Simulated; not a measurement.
# Cs2Sm2Mn2Se6S, PBE: a self-consistent calculation at fixed positions

Program: an electronic-structure code (development build), plane waves with its own PAW datasets. The cell is a crystal's, with a point defect. It was generated, and needn't be a real material.

## Input

Lengths are in Å, energies in eV and positions fractional. Keys for the starting density, mixing and convergence are left out.

```yaml
crystal:
  lattice:
    - [4.420304, 0.110031, -0.018298]
    - [2.007287, -8.016627, -0.012845]
    - [0.048187, -0.005279, -11.393288]
  atoms:
    - { symbol: Cs, position: [0.73887, 0.514296, 0.745943] }
    - { symbol: Cs, position: [0.261257, 0.476867, 0.249259] }
    - { symbol: Sm, position: [0.01297, 0.999485, 0.001677] }
    - { symbol: Sm, position: [0.998009, 0.00521, 0.499044] }
    - { symbol: Mn, position: [0.471159, 0.074468, 0.755625] }
    - { symbol: Mn, position: [0.531794, 0.918806, 0.249211] }
    - { symbol: Se, position: [0.383107, 0.249104, 0.940997] }
    - { symbol: Se, position: [0.625338, 0.754837, 0.444724] }
    - { symbol: Se, position: [0.612982, 0.770216, 0.050831] }
    - { symbol: Se, position: [0.376246, 0.244509, 0.557397] }
    - { symbol: Se, position: [0.058917, 0.893965, 0.744267] }
    - { symbol: Se, position: [0.932404, 0.111359, 0.24779] }
    - { symbol: S, position: [0.061663, 0.884968, 0.28222] }
kpoints:
  mp_grid: { grid: [4, 3, 2], shift: [0.0, 0.5, 0.0] }
magnetization:
  spin_polarized: false
scf:
  occupations: { method: fermi_dirac }
  lower_state_search: "off"
hamiltonian:
  pseudopotentials: { kind: paw }
  xc: pbe
basis:
  ecutwfc: 420
```

## Result

- Free energy: -69344.9945 eV per cell, -5334.2303 eV per atom (its zero depends on the PAW datasets)
- Energy extrapolated to zero smearing: -69344.0623 eV per cell
- Valence electrons: 182
- k-points at the start of the run: 14
- Spin: not polarised

Electrons near each atom are the smooth valence density's integral over a sphere (radii in Å: Cs 1.40, Sm 1.40, Mn 1.40, Se 1.40, S 1.32). The spheres may overlap, only waves up to 11 Å⁻¹ are summed, and the values aren't ionic charges.

| Atom | Electrons |
|---|---|
| Cs 1 | 6.69 |
| Cs 2 | 6.69 |
| Sm 3 | 13.65 |
| Sm 4 | 13.70 |
| Mn 5 | 14.09 |
| Mn 6 | 14.65 |
| Se 7 | 14.98 |
| Se 8 | 14.97 |
| Se 9 | 15.01 |
| Se 10 | 14.98 |
| Se 11 | 15.00 |
| Se 12 | 15.66 |
| S 13 | 6.16 |

Long-wave Fourier components of the smooth valence density, as its integral over the cell times exp(-iG·r), in electrons:

| h k l | d, Å | Re | Im |
|---|---|---|---|
| 0 0 1 | 11.393 | -1.00 | -4.78 |
| 0 1 0 | 8.064 | 69.1 | 2.80 |
| 0 1 1 | 6.586 | 16.8 | -4.68 |
| 0 1 -1 | 6.578 | -15.7 | 3.13 |
| 0 0 2 | 5.697 | -2.14 | 1.62 |
| 0 1 2 | 4.655 | -10.1 | -1.72 |
| 0 1 -2 | 4.650 | -8.68 | -1.92 |
| 1 0 0 | 4.315 | -12.9 | -1.64 |
| 1 1 0 | 4.206 | -10.4 | 1.12 |
| 1 0 1 | 4.045 | 13.0 | -4.65 |
| 0 2 0 | 4.032 | -0.82 | 7.06 |
| 1 0 -1 | 4.024 | -18.1 | 2.84 |
| 1 1 1 | 3.956 | -16.9 | -3.76 |
| 1 1 -1 | 3.935 | 14.7 | 3.41 |

This state isn't known to be the ground state.
